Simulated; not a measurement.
# Cs2S2, a composed functional: a self-consistent calculation at fixed positions

Program: an electronic-structure code (development build), plane waves with its own PAW datasets. The cell matches entry 8103872 of the Crystallography Open Database, at 0.979 times its volume per atom.

## Input

Lengths are in Å, energies in eV and positions fractional. Keys for the starting density, mixing and convergence are left out.

```yaml
crystal:
  lattice:
    - [0.0, 5.572003, 0.0]
    - [5.572003, 0.0, 0.0]
    - [2.786001, 2.786001, -7.017387]
  atoms:
    - { symbol: Cs, position: [0.5, 0.5, 0.0] }
    - { symbol: Cs, position: [0.25, 0.75, 0.5] }
    - { symbol: S, position: [0.0, 0.0, 0.0] }
    - { symbol: S, position: [0.75, 0.25, 0.5] }
kpoints:
  mp_grid: { grid: [4, 4, 3], shift: [0.5, 0.5, 0.5] }
magnetization:
  spin_polarized: false
scf:
  occupations: { method: fermi_dirac, width: 0.0262 }
  lower_state_search: "off"
hamiltonian:
  pseudopotentials: { kind: paw }
  xc: { exchange: { pbe: 0.77, rpw86: 0.23 }, correlation: lyp }
basis:
  ecutwfc: 420
```

## Result

- Free energy: -13172.0392 eV per cell, -3293.0098 eV per atom (its zero depends on the PAW datasets)
- Energy extrapolated to zero smearing: -13172.0193 eV per cell
- Valence electrons: 30
- k-points at the start of the run: 16
- Spin: not polarised

Electrons near each atom are the smooth valence density's integral over a sphere (radii in Å: Cs 1.40, S 1.32). The spheres may overlap, only waves up to 11 Å⁻¹ are summed, and the values aren't ionic charges.

| Atom | Electrons |
|---|---|
| Cs 1 | 6.64 |
| Cs 2 | 6.64 |
| S 3 | 4.93 |
| S 4 | 4.93 |

Long-wave Fourier components of the smooth valence density, as its integral over the cell times exp(-iG·r), in electrons:

| h k l | d, Å | Re | Im |
|---|---|---|---|
| 0 1 0 | 5.179 | -1.11 | 1.11 |
| 0 1 1 | 5.179 | -1.11 | -1.11 |
| 1 0 0 | 5.179 | -1.11 | -1.11 |
| 1 0 1 | 5.179 | -1.11 | 1.11 |
| 0 1 -1 | 3.583 | -0.69 | -0.69 |
| 1 0 -1 | 3.583 | -0.69 | 0.69 |
| 0 1 2 | 3.583 | -0.69 | 0.69 |
| 1 0 2 | 3.583 | -0.69 | -0.69 |
| 0 0 2 | 3.509 | 14.7 | 0.00 |
| 1 1 0 | 3.436 | 13.9 | 0.00 |
| 1 1 2 | 3.436 | 13.9 | 0.00 |
| 1 -1 1 | 3.436 | 13.9 | 0.00 |
| 1 -1 -1 | 3.436 | 13.9 | 0.00 |
| 0 2 1 | 2.786 | 9.29 | 0.00 |

This state isn't known to be the ground state.
